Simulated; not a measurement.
# F8TaRb3, a composed functional: a self-consistent calculation at fixed positions

Program: an electronic-structure code (development build), plane waves with its own PAW datasets. The cell is a known structure type with other elements put in, at an estimated volume, with no exact symmetry. It was generated, and needn't be a real material.

## Input

Lengths are in Å, energies in eV and positions fractional. Keys for the starting density, mixing and convergence are left out.

```yaml
crystal:
  lattice:
    - [-3.74237856, 3.76556151, 4.29919215]
    - [3.73249013, -3.76339373, 4.28864509]
    - [3.76880069, 3.78981586, -4.29729622]
  atoms:
    - { symbol: F, position: [0.334912, 0.316207, 0.265086] }
    - { symbol: F, position: [0.641845, 0.897246, 0.966986] }
    - { symbol: F, position: [0.067372, 0.105755, 0.750252] }
    - { symbol: F, position: [0.929685, 0.645115, 0.992235] }
    - { symbol: Ta, position: [0.02762, 0.000847, 0.019462] }
    - { symbol: Rb, position: [0.493448, 0.503967, 0.979479] }
    - { symbol: F, position: [0.300108, 0.302703, 0.443025] }
    - { symbol: F, position: [0.706792, 0.147089, 0.979418] }
    - { symbol: F, position: [0.850598, 0.833444, 0.569055] }
    - { symbol: F, position: [0.136948, 0.745299, 0.981558] }
    - { symbol: Rb, position: [0.730889, 0.238541, 0.514804] }
    - { symbol: Rb, position: [0.271837, 0.77734, 0.52895] }
kpoints:
  mp_grid: { grid: [3, 3, 4], shift: [0.5, 0.0, 0.0] }
magnetization:
  spin_polarized: false
scf:
  occupations: { method: methfessel_paxton, width: 0.0259 }
  lower_state_search: "off"
hamiltonian:
  pseudopotentials: { kind: paw }
  xc: { exchange: { rpw86: 0.81, rpbe: 0.19 }, correlation: lda }
basis:
  ecutwfc: 420
```

## Result

- Free energy: -26677.1307 eV per cell, -2223.0942 eV per atom (its zero depends on the PAW datasets)
- Energy extrapolated to zero smearing: -26677.1301 eV per cell
- Valence electrons: 96
- k-points at the start of the run: 19
- Spin: not polarised

Electrons near each atom are the smooth valence density's integral over a sphere (radii in Å: F 0.96, Ta 1.40, Rb 1.40). The spheres may overlap, only waves up to 11 Å⁻¹ are summed, and the values aren't ionic charges.

| Atom | Electrons |
|---|---|
| F 1 | 6.98 |
| F 2 | 6.74 |
| F 3 | 6.73 |
| F 4 | 6.85 |
| Ta 5 | 10.78 |
| Rb 6 | 7.47 |
| F 7 | 6.95 |
| F 8 | 6.71 |
| F 9 | 6.71 |
| F 10 | 6.86 |
| Rb 11 | 7.44 |
| Rb 12 | 7.44 |

Long-wave Fourier components of the smooth valence density, as its integral over the cell times exp(-iG·r), in electrons:

| h k l | d, Å | Re | Im |
|---|---|---|---|
| 1 0 0 | 5.674 | 10.1 | -1.64 |
| 0 1 -1 | 5.671 | 13.7 | 2.13 |
| 1 0 -1 | 5.656 | 15.9 | -0.44 |
| 0 1 0 | 5.643 | 13.6 | 0.04 |
| 0 0 1 | 5.342 | 16.7 | 5.56 |
| 1 -1 0 | 5.304 | 16.1 | -3.10 |
| 1 1 -1 | 4.294 | -0.73 | -4.62 |
| 1 -1 1 | 3.778 | -2.84 | -4.04 |
| 1 -1 -1 | 3.751 | 2.88 | 1.04 |
| 1 1 -2 | 3.349 | 15.6 | 22.6 |
| 1 1 0 | 3.345 | 10.4 | 18.8 |
| 2 0 -1 | 3.341 | 13.5 | -25.6 |
| 0 2 -1 | 3.334 | 12.3 | -18.6 |
| 0 1 -2 | 3.149 | -1.58 | 20.6 |

This state isn't known to be the ground state.
